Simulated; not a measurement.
# SrFeO2, r2SCANh: a self-consistent calculation at fixed positions

Program: an electronic-structure code (development build), plane waves with its own PAW datasets. The cell matches entry 4124111 of the Crystallography Open Database, at 0.985 times its volume per atom.

## Input

Lengths are in Å, energies in eV and positions fractional. Keys for the starting density, mixing and convergence are left out.

```yaml
crystal:
  lattice:
    - [3.970672, 0.0, 0.0]
    - [0.0, 3.970672, 0.0]
    - [0.0, 0.0, 3.45705]
  atoms:
    - { symbol: Sr, position: [0.5, 0.5, 0.5] }
    - { symbol: Fe, position: [0.0, 0.0, 0.0] }
    - { symbol: O, position: [0.5, 0.0, 0.0] }
    - { symbol: O, position: [0.0, 0.5, 0.0] }
kpoints:
  mp_grid: { grid: [3, 3, 4], shift: [0, 0, 0] }
magnetization:
  spin_polarized: false
scf:
  occupations: { method: cold, width: 0.0348 }
hamiltonian:
  pseudopotentials: { kind: paw }
  xc: r2scanh
basis:
  ecutwfc: 500
```

## Result

The hybrid ran on the mesh above. Its free energy and density were then corrected to a 5×5×5 mesh, by adding the change that an r2SCAN run showed between the two meshes.

- Free energy: -9178.0846 eV per cell, -2294.5212 eV per atom (its zero depends on the PAW datasets)
- Valence electrons: 38
- k-points at the start of the run: 9
- Spin: not polarised

Electrons near each atom are the smooth valence density's integral over a sphere (radii in Å: Sr 1.40, Fe 1.40, O 0.95). The spheres may overlap, only waves up to 11 Å⁻¹ are summed, and the values aren't ionic charges.

| Atom | Electrons |
|---|---|
| Sr 1 | 8.10 |
| Fe 2 | 15.91 |
| O 3 | 5.69 |
| O 4 | 5.69 |

Long-wave Fourier components of the smooth valence density, as its integral over the cell times exp(-iG·r), in electrons:

| h k l | d, Å | Re | Im |
|---|---|---|---|
| 0 1 0 | 3.971 | 6.76 | 0.00 |
| 1 0 0 | 3.971 | 6.76 | 0.00 |
| 0 0 1 | 3.457 | 16.5 | 0.00 |
| 1 1 0 | 2.808 | 6.63 | 0.00 |
| 1 -1 0 | 2.808 | 6.63 | 0.00 |
| 0 1 1 | 2.607 | 14.2 | 0.00 |
| 0 1 -1 | 2.607 | 14.2 | 0.00 |
| 1 0 1 | 2.607 | 14.2 | 0.00 |
| 1 0 -1 | 2.607 | 14.2 | 0.00 |
| 1 1 1 | 2.179 | -0.50 | 0.00 |
| 1 1 -1 | 2.179 | -0.50 | 0.00 |
| 1 -1 1 | 2.179 | -0.50 | 0.00 |
| 1 -1 -1 | 2.179 | -0.50 | 0.00 |
| 0 2 0 | 1.985 | 16.6 | 0.00 |

This state isn't known to be the ground state.
